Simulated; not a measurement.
# Ta2S3Sn2, a composed functional: a self-consistent calculation at fixed positions

Program: an electronic-structure code (development build), plane waves with its own PAW datasets. The cell is a crystal's, with a point defect. It was generated, and needn't be a real material.

## Input

Lengths are in Å, energies in eV and positions fractional. Keys for the starting density, mixing and convergence are left out.

```yaml
crystal:
  lattice:
    - [1.603044, 3.054587, -0.028353]
    - [-1.54889, 3.023321, -0.028089]
    - [-0.001394, -0.171865, 17.112147]
  atoms:
    - { symbol: Ta, position: [0.368677, 0.293724, 0.256965] }
    - { symbol: Ta, position: [0.645606, 0.684307, 0.733087] }
    - { symbol: S, position: [0.98646, 0.981805, 0.166103] }
    - { symbol: S, position: [0.969361, 0.017617, 0.671531] }
    - { symbol: S, position: [0.977198, 0.096578, 0.846714] }
    - { symbol: Sn, position: [0.018456, 0.964347, 0.993421] }
    - { symbol: Sn, position: [0.141158, 0.00645, 0.500072] }
kpoints:
  mp_grid: { grid: [4, 4, 1], shift: [0, 0, 0] }
magnetization:
  spin_polarized: false
scf:
  occupations: { method: fermi_dirac }
hamiltonian:
  pseudopotentials: { kind: paw }
  xc:
    exchange: pbe
    correlation: pbe
    exx: { coeff: 0.248, omega: 0.156 }
basis:
  ecutwfc: 420
```

## Result

The hybrid ran on the mesh above. Its free energy and density were then corrected to a 6×6×1 mesh, by adding the change that a PBE run showed between the two meshes.

- Free energy: -34629.9396 eV per cell, -4947.1342 eV per atom (its zero depends on the PAW datasets)
- Valence electrons: 72
- k-points at the start of the run: 10
- Spin: not polarised

Electrons near each atom are the smooth valence density's integral over a sphere (radii in Å: Ta 1.40, S 1.32, Sn 1.40). The spheres may overlap, only waves up to 11 Å⁻¹ are summed, and the values aren't ionic charges.

| Atom | Electrons |
|---|---|
| Ta 1 | 10.96 |
| Ta 2 | 11.79 |
| S 3 | 5.53 |
| S 4 | 6.18 |
| S 5 | 5.37 |
| Sn 6 | 12.10 |
| Sn 7 | 12.02 |

Long-wave Fourier components of the smooth valence density, as its integral over the cell times exp(-iG·r), in electrons:

| h k l | d, Å | Re | Im |
|---|---|---|---|
| 0 0 1 | 17.110 | 1.61 | 5.41 |
| 0 0 2 | 8.555 | -5.17 | -4.53 |
| 0 0 3 | 5.703 | -0.16 | 2.58 |
| 0 0 4 | 4.277 | 30.8 | 8.39 |
| 0 0 5 | 3.422 | -5.70 | -1.95 |
| 1 1 0 | 3.038 | 14.2 | -6.43 |
| 1 1 -1 | 3.001 | -7.32 | 4.71 |
| 1 1 1 | 2.981 | 17.2 | 9.78 |
| 1 1 -2 | 2.881 | 15.2 | -4.12 |
| 0 0 6 | 2.852 | 11.4 | -2.02 |
| 1 1 2 | 2.846 | 15.0 | -6.15 |
| 1 0 0 | 2.819 | 11.7 | -5.25 |
| 1 0 -1 | 2.786 | 13.9 | 2.17 |
| 1 0 1 | 2.778 | -4.68 | 7.10 |

This state isn't known to be the ground state.
